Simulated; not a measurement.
# I6Sb2, r2SCAN: a self-consistent calculation at fixed positions

Program: an electronic-structure code (development build), plane waves with its own PAW datasets. The cell is a crystal's, with a point defect. It was generated, and needn't be a real material.

## Input

Lengths are in Å, energies in eV and positions fractional. Keys for the starting density, mixing and convergence are left out.

```yaml
crystal:
  lattice:
    - [3.627441, 6.507216, 0.141715]
    - [-3.965237, 6.702243, 0.140198]
    - [0.114012, -4.251561, 7.07829]
  atoms:
    - { symbol: I, position: [0.202477, 0.188544, 0.53715] }
    - { symbol: Sb, position: [0.831462, 0.833567, 0.443314] }
    - { symbol: Sb, position: [0.437488, 0.065711, 0.23196] }
    - { symbol: I, position: [0.761817, 0.416096, 0.262993] }
    - { symbol: I, position: [0.031758, 0.745742, 0.21696] }
    - { symbol: I, position: [0.576672, 0.935141, 0.775756] }
    - { symbol: I, position: [0.202705, 0.618499, 0.70229] }
    - { symbol: I, position: [0.907415, 0.275782, 0.776605] }
kpoints:
  mp_grid: { grid: [3, 3, 3], shift: [0.0, 0.5, 0.5] }
magnetization:
  spin_polarized: false
scf:
  occupations: { method: fermi_dirac, width: 0.0128 }
  lower_state_search: "off"
hamiltonian:
  pseudopotentials: { kind: paw }
  xc: r2scan
basis:
  ecutwfc: 500
```

## Result

- Free energy: -58164.0088 eV per cell, -7270.5011 eV per atom (its zero depends on the PAW datasets)
- Energy extrapolated to zero smearing: -58164.0066 eV per cell
- Valence electrons: 132
- k-points at the start of the run: 14
- Spin: not polarised

Electrons near each atom are the smooth valence density's integral over a sphere (radii in Å: I 1.40, Sb 1.40). The spheres may overlap, only waves up to 11 Å⁻¹ are summed, and the values aren't ionic charges.

| Atom | Electrons |
|---|---|
| I 1 | 14.89 |
| Sb 2 | 13.01 |
| Sb 3 | 12.85 |
| I 4 | 15.00 |
| I 5 | 15.14 |
| I 6 | 14.99 |
| I 7 | 15.05 |
| I 8 | 15.01 |

Long-wave Fourier components of the smooth valence density, as the integral over the cell of the density times exp(-iG·r), in electrons:

| h k l | d, Å | Re | Im |
|---|---|---|---|
| 0 0 1 | 7.167 | -23.3 | 0.36 |
| 0 1 0 | 6.456 | 10.9 | 0.88 |
| 1 1 -1 | 6.230 | 5.64 | -4.27 |
| 1 0 0 | 6.202 | 17.8 | 4.99 |
| 1 1 0 | 5.730 | -23.3 | 3.91 |
| 0 1 -1 | 5.652 | -11.6 | 0.22 |
| 1 0 -1 | 5.467 | -21.6 | 8.33 |
| 0 1 1 | 4.240 | 3.46 | 2.17 |
| 1 0 1 | 4.172 | 2.64 | 5.32 |
| 1 1 -2 | 4.082 | -14.0 | 2.41 |
| 1 2 -1 | 3.891 | -5.82 | -3.84 |
| 1 -1 0 | 3.793 | -20.5 | -5.73 |
| 2 1 -1 | 3.721 | -11.5 | -12.9 |
| 1 1 1 | 3.674 | 15.2 | -1.74 |

This state isn't known to be the ground state.
